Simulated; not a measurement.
# RhLiO2, HSE06: a self-consistent calculation at fixed positions

Program: an electronic-structure code (development build), plane waves with its own PAW datasets. The cell is strained, with displaced atoms. It was generated, and needn't be a real material.

## Input

Lengths are in Å, energies in eV and positions fractional. Keys for the starting density, mixing and convergence are left out.

```yaml
crystal:
  lattice:
    - [3.097409, 0.000206, 0.00185]
    - [-1.548526, 2.680856, 0.0013]
    - [-1.545725, 0.897604, 4.887231]
  atoms:
    - { symbol: Rh, position: [0.036819, 0.033675, 0.988203], spin: 1.0 }
    - { symbol: Li, position: [0.532604, 0.510646, 0.479478], spin: 0.0 }
    - { symbol: O, position: [0.243303, 0.741969, 0.778756], spin: 0.0 }
    - { symbol: O, position: [0.742248, 0.285591, 0.229209], spin: 0.0 }
kpoints:
  mp_grid: { grid: [4, 4, 2], shift: [0, 0, 0] }
magnetization:
  spin_polarized: true
scf:
  occupations: { method: gaussian, width: 0.0144 }
hamiltonian:
  pseudopotentials: { kind: paw }
  xc: hse06
basis:
  ecutwfc: 420
```

## Result

The hybrid ran on the mesh above. Its free energy and density were then corrected to a 7×7×4 mesh, by adding the change that a PBE run showed between the two meshes.

- Free energy: -7744.0293 eV per cell, -1936.0073 eV per atom (its zero depends on the PAW datasets)
- Valence electrons: 32
- k-points at the start of the run: 20
- Spin: collinear, with every site's spin moment under 0.01 μB

Electrons near each atom are the smooth valence density's integral over a sphere (radii in Å: Rh 1.40, Li 1.40, O 0.95). The spheres may overlap, only waves up to 11 Å⁻¹ are summed, and the values aren't ionic charges.

| Atom | Electrons |
|---|---|
| Rh 1 | 16.49 |
| Li 2 | 2.95 |
| O 3 | 5.71 |
| O 4 | 5.68 |

Long-wave Fourier components of the smooth valence density, as the integral over the cell of the density times exp(-iG·r), in electrons:

| h k l | d, Å | Re | Im |
|---|---|---|---|
| 0 0 1 | 4.887 | 13.2 | 0.66 |
| 1 0 0 | 2.639 | 7.50 | -1.78 |
| 1 -1 -1 | 2.638 | 7.65 | -0.42 |
| 0 1 0 | 2.636 | 6.43 | -1.77 |
| 0 1 1 | 2.519 | 2.84 | -0.25 |
| 1 -1 0 | 2.519 | 3.00 | -1.46 |
| 1 0 -1 | 2.517 | 2.43 | -3.85 |
| 0 0 2 | 2.444 | 2.98 | 2.09 |
| 1 0 1 | 2.167 | 15.5 | -1.16 |
| 1 -1 -2 | 2.164 | 15.2 | -0.68 |
| 0 1 -1 | 2.162 | 15.0 | -2.81 |
| 0 1 2 | 1.980 | 4.21 | -0.58 |
| 1 -1 1 | 1.979 | 3.46 | 0.19 |
| 1 0 -2 | 1.977 | 3.05 | -1.94 |

This state isn't known to be the ground state.
